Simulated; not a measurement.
# SrGaHSi, a composed functional: a self-consistent calculation at fixed positions

Program: an electronic-structure code (development build), plane waves with its own PAW datasets. The cell is a slab in vacuum. It was generated, and needn't be a real material.

## Input

Lengths are in Å, energies in eV and positions fractional. Keys for the starting density, mixing and convergence are left out.

```yaml
crystal:
  lattice:
    - [6.689749, 0.0, 0.0]
    - [-2.612306, -6.240933, 0.0]
    - [0.0, 0.0, 13.247115]
  atoms:
    - { symbol: Sr, position: [0.121195, 0.890391, 0.044826] }
    - { symbol: Ga, position: [0.01741, 0.314665, 0.119536] }
    - { symbol: H, position: [0.749674, 0.592779, 0.023093] }
    - { symbol: Si, position: [0.649881, 0.037033, 0.10468] }
kpoints:
  mp_grid: { grid: [3, 3, 1], shift: [0.5, 0.5, 0.0] }
magnetization:
  spin_polarized: false
scf:
  occupations: { method: fermi_dirac }
  lower_state_search: "off"
hamiltonian:
  pseudopotentials: { kind: paw }
  xc: { exchange: r2scan, correlation: pbe }
basis:
  ecutwfc: 500
```

## Result

- Free energy: -7994.4132 eV per cell, -1998.6033 eV per atom (its zero depends on the PAW datasets)
- Energy extrapolated to zero smearing: -7994.3475 eV per cell
- Valence electrons: 28
- k-points at the start of the run: 5
- Spin: not polarised

Electrons near each atom are the smooth valence density's integral over a sphere (radii in Å: Sr 1.40, Ga 1.40, H 0.66, Si 1.40). The spheres may overlap, only waves up to 11 Å⁻¹ are summed, and the values aren't ionic charges.

| Atom | Electrons |
|---|---|
| Sr 1 | 7.90 |
| Ga 2 | 11.72 |
| H 3 | 0.54 |
| Si 4 | 2.83 |

Long-wave Fourier components of the smooth valence density, as the integral over the cell of the density times exp(-iG·r), in electrons:

| h k l | d, Å | Re | Im |
|---|---|---|---|
| 0 0 1 | 13.247 | 22.3 | -13.8 |
| 0 0 2 | 6.624 | 9.46 | -19.5 |
| 0 1 0 | 6.241 | 3.22 | -6.07 |
| 1 0 0 | 6.171 | 15.2 | -2.83 |
| 0 1 1 | 5.646 | -2.85 | -3.18 |
| 0 1 -1 | 5.646 | 9.62 | -3.12 |
| 1 -1 0 | 5.600 | -4.07 | 4.84 |
| 1 0 1 | 5.594 | 11.2 | -11.0 |
| 1 0 -1 | 5.594 | 12.8 | 5.38 |
| 1 -1 1 | 5.158 | 3.72 | 5.00 |
| 1 -1 -1 | 5.158 | -8.86 | -1.43 |
| 0 1 2 | 4.542 | -4.16 | 2.97 |
| 0 1 -2 | 4.542 | 11.8 | 3.73 |
| 1 0 2 | 4.515 | 2.71 | -14.4 |

This state isn't known to be the ground state.
